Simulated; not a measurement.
# N6La3V2, a composed functional: a self-consistent calculation at fixed positions

Program: an electronic-structure code (development build), plane waves with its own PAW datasets. The cell is strained, with displaced atoms. It was generated, and needn't be a real material.

## Input

Lengths are in Å, energies in eV and positions fractional. Keys for the starting density, mixing and convergence are left out.

```yaml
crystal:
  lattice:
    - [0.016507, 3.961127, 0.010547]
    - [3.861841, 0.016507, -0.005486]
    - [1.953374, 1.961517, -10.367192]
  atoms:
    - { symbol: "N", position: [0.92372, 0.385836, 0.188304] }
    - { symbol: "N", position: [0.396502, 0.930469, 0.18181] }
    - { symbol: "N", position: [0.077249, 0.550885, 0.79914] }
    - { symbol: "N", position: [0.601132, 0.111378, 0.831422] }
    - { symbol: La, position: [0.005064, 0.04947, 0.995869] }
    - { symbol: V, position: [0.428262, 0.381833, 0.180075] }
    - { symbol: V, position: [0.581591, 0.598955, 0.790162] }
    - { symbol: "N", position: [0.336065, 0.302768, 0.414266] }
    - { symbol: "N", position: [0.736538, 0.72594, 0.598909] }
    - { symbol: La, position: [0.793651, 0.822104, 0.38158] }
    - { symbol: La, position: [0.168268, 0.217203, 0.630752] }
kpoints:
  mp_grid: { grid: [5, 5, 2], shift: [0.5, 0.0, 0.5] }
magnetization:
  spin_polarized: false
scf:
  occupations: { method: gaussian, width: 0.2579 }
  lower_state_search: "off"
hamiltonian:
  pseudopotentials: { kind: paw }
  xc: { exchange: slater, correlation: lda }
basis:
  ecutwfc: 420
```

## Result

- Free energy: -26204.7723 eV per cell, -2382.2520 eV per atom (its zero depends on the PAW datasets)
- Energy extrapolated to zero smearing: -26204.6927 eV per cell
- Valence electrons: 89
- k-points at the start of the run: 25
- Spin: not polarised

Electrons near each atom are the smooth valence density's integral over a sphere (radii in Å: N 1.02, La 1.40, V 1.40). The spheres may overlap, only waves up to 11 Å⁻¹ are summed, and the values aren't ionic charges.

| Atom | Electrons |
|---|---|
| N 1 | 4.79 |
| N 2 | 4.89 |
| N 3 | 4.86 |
| N 4 | 4.84 |
| La 5 | 8.25 |
| V 6 | 13.13 |
| V 7 | 13.10 |
| N 8 | 4.68 |
| N 9 | 4.79 |
| La 10 | 8.29 |
| La 11 | 8.40 |

Long-wave Fourier components of the smooth valence density, as its integral over the cell times exp(-iG·r), in electrons:

| h k l | d, Å | Re | Im |
|---|---|---|---|
| 0 0 1 | 10.370 | 3.75 | 1.86 |
| 0 0 2 | 5.185 | -17.4 | -3.12 |
| 1 0 0 | 3.894 | -8.59 | 1.33 |
| 1 0 1 | 3.887 | -7.29 | 0.55 |
| 0 1 1 | 3.798 | -7.61 | -7.18 |
| 0 1 0 | 3.795 | -7.79 | -5.26 |
| 0 0 3 | 3.457 | -15.8 | -4.81 |
| 1 0 -1 | 3.445 | 4.37 | -3.06 |
| 1 0 2 | 3.429 | 5.12 | -1.20 |
| 0 1 2 | 3.375 | 7.03 | 1.22 |
| 0 1 -1 | 3.367 | 7.82 | -1.07 |
| 1 0 -2 | 2.872 | 19.0 | -0.26 |
| 1 0 3 | 2.857 | 19.0 | 4.95 |
| 0 1 3 | 2.830 | 18.6 | 7.85 |

This state isn't known to be the ground state.
